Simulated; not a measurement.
# Cu2Al2Br8, r2SCAN: a self-consistent calculation at fixed positions

Program: an electronic-structure code (development build), plane waves with its own PAW datasets. The cell is strained, with displaced atoms. It was generated, and needn't be a real material.

## Input

Lengths are in Å, energies in eV and positions fractional. Keys for the starting density, mixing and convergence are left out.

```yaml
crystal:
  lattice:
    - [5.669986, 0.115266, 0.106581]
    - [0.115266, 5.556684, -0.04371]
    - [0.197179, -0.080865, 10.553556]
  atoms:
    - { symbol: Cu, position: [0.501645, 0.458021, 0.49035] }
    - { symbol: Cu, position: [0.513133, 0.518211, 0.002123] }
    - { symbol: Al, position: [0.495492, 0.97774, 0.245695] }
    - { symbol: Al, position: [0.960411, 0.550637, 0.749424] }
    - { symbol: Br, position: [0.75334, 0.251745, 0.370904] }
    - { symbol: Br, position: [0.249719, 0.262151, 0.632075] }
    - { symbol: Br, position: [0.279145, 0.786019, 0.372148] }
    - { symbol: Br, position: [0.741327, 0.759295, 0.648851] }
    - { symbol: Br, position: [0.703545, 0.775396, 0.156832] }
    - { symbol: Br, position: [0.239955, 0.735133, 0.871826] }
    - { symbol: Br, position: [0.27685, 0.217717, 0.132396] }
    - { symbol: Br, position: [0.772732, 0.220889, 0.902271] }
kpoints:
  mp_grid: { grid: [3, 3, 2], shift: [0.0, 0.0, 0.0] }
magnetization:
  spin_polarized: false
scf:
  occupations: { method: methfessel_paxton, width: 0.0573 }
  lower_state_search: "off"
hamiltonian:
  pseudopotentials: { kind: paw }
  xc: r2scan
basis:
  ecutwfc: 500
```

## Result

- Free energy: -36693.1910 eV per cell, -3057.7659 eV per atom (its zero depends on the PAW datasets)
- Energy extrapolated to zero smearing: -36693.1910 eV per cell
- Valence electrons: 100
- k-points at the start of the run: 10
- Spin: not polarised

Electrons near each atom are the smooth valence density's integral over a sphere (radii in Å: Cu 1.40, Al 1.40, Br 1.40). The spheres may overlap, only waves up to 11 Å⁻¹ are summed, and the values aren't ionic charges.

| Atom | Electrons |
|---|---|
| Cu 1 | 18.68 |
| Cu 2 | 18.47 |
| Al 3 | 3.59 |
| Al 4 | 2.45 |
| Br 5 | 6.29 |
| Br 6 | 6.14 |
| Br 7 | 6.31 |
| Br 8 | 6.28 |
| Br 9 | 6.49 |
| Br 10 | 6.19 |
| Br 11 | 6.26 |
| Br 12 | 6.11 |

Long-wave Fourier components of the smooth valence density, as the integral over the cell of the density times exp(-iG·r), in electrons:

| h k l | d, Å | Re | Im |
|---|---|---|---|
| 0 0 1 | 10.547 | 0.64 | -2.57 |
| 1 0 0 | 5.663 | -37.4 | 1.77 |
| 0 1 0 | 5.553 | -30.4 | -2.04 |
| 0 0 2 | 5.273 | 27.6 | 2.01 |
| 1 0 1 | 5.070 | 0.65 | 8.66 |
| 0 1 -1 | 4.947 | 1.63 | 9.36 |
| 1 0 -1 | 4.912 | -0.41 | -5.46 |
| 0 1 1 | 4.880 | -0.70 | 2.05 |
| 1 1 0 | 4.050 | 29.3 | -0.61 |
| 1 0 2 | 3.935 | -31.3 | 1.42 |
| 1 -1 0 | 3.885 | 29.2 | -1.87 |
| 0 1 -2 | 3.856 | -31.3 | -4.69 |
| 1 1 1 | 3.800 | -1.64 | -7.27 |
| 0 1 2 | 3.792 | -31.2 | -7.92 |

This state isn't known to be the ground state.
